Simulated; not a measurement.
# As2Zn2Na4, a composed functional: a self-consistent calculation at fixed positions

Program: an electronic-structure code (development build), plane waves with its own PAW datasets. The cell is a known structure type with other elements put in, at an estimated volume. It was generated, and needn't be a real material.

## Input

Lengths are in Å, energies in eV and positions fractional. Keys for the starting density, mixing and convergence are left out.

```yaml
crystal:
  lattice:
    - [4.73085, 3.818668, 0.0]
    - [4.73085, -3.818668, 0.0]
    - [0.0, 0.0, -5.661457]
  atoms:
    - { symbol: As, position: [0.76858, 0.23142, 0.75] }
    - { symbol: As, position: [0.23142, 0.76858, 0.25] }
    - { symbol: Zn, position: [0.5, 0.5, 0.0] }
    - { symbol: Zn, position: [0.5, 0.5, 0.5] }
    - { symbol: Na, position: [0.31534, 0.03424, 0.75] }
    - { symbol: Na, position: [0.68466, 0.96576, 0.25] }
    - { symbol: Na, position: [0.03424, 0.31534, 0.25] }
    - { symbol: Na, position: [0.96576, 0.68466, 0.75] }
kpoints:
  mp_grid: { grid: [3, 3, 3], shift: [0.0, 0.0, 0.5] }
magnetization:
  spin_polarized: false
scf:
  occupations: { method: fermi_dirac }
  lower_state_search: "off"
hamiltonian:
  pseudopotentials: { kind: paw }
  xc: { exchange: pbe, correlation: pbe }
basis:
  ecutwfc: 420
```

## Result

- Free energy: -22297.8846 eV per cell, -2787.2356 eV per atom (its zero depends on the PAW datasets)
- Energy extrapolated to zero smearing: -22297.8005 eV per cell
- Valence electrons: 90
- k-points at the start of the run: 8
- Spin: not polarised

Electrons near each atom are the smooth valence density's integral over a sphere (radii in Å: As 1.40, Zn 1.40, Na 1.40). The spheres may overlap, only waves up to 11 Å⁻¹ are summed, and the values aren't ionic charges.

| Atom | Electrons |
|---|---|
| As 1 | 13.97 |
| As 2 | 13.97 |
| Zn 3 | 11.17 |
| Zn 4 | 11.17 |
| Na 5 | 8.22 |
| Na 6 | 8.22 |
| Na 7 | 8.22 |
| Na 8 | 8.22 |

Long-wave Fourier components of the smooth valence density, as its integral over the cell times exp(-iG·r), in electrons:

| h k l | d, Å | Re | Im |
|---|---|---|---|
| 0 1 0 | 5.943 | -9.12 | 0.00 |
| 1 0 0 | 5.943 | -9.12 | 0.00 |
| 1 1 0 | 4.731 | 27.6 | 0.00 |
| 0 1 1 | 4.099 | 13.3 | 0.00 |
| 0 1 -1 | 4.099 | -13.3 | 0.00 |
| 1 0 1 | 4.099 | -13.3 | 0.00 |
| 1 0 -1 | 4.099 | 13.3 | 0.00 |
| 1 -1 0 | 3.819 | -9.40 | 0.00 |
| 1 -1 1 | 3.166 | 21.7 | 0.00 |
| 1 -1 -1 | 3.166 | -21.7 | 0.00 |
| 0 2 0 | 2.971 | 0.31 | 0.00 |
| 2 0 0 | 2.971 | 0.31 | 0.00 |
| 1 2 0 | 2.915 | -30.8 | 0.00 |
| 2 1 0 | 2.915 | -30.8 | 0.00 |

This state isn't known to be the ground state.
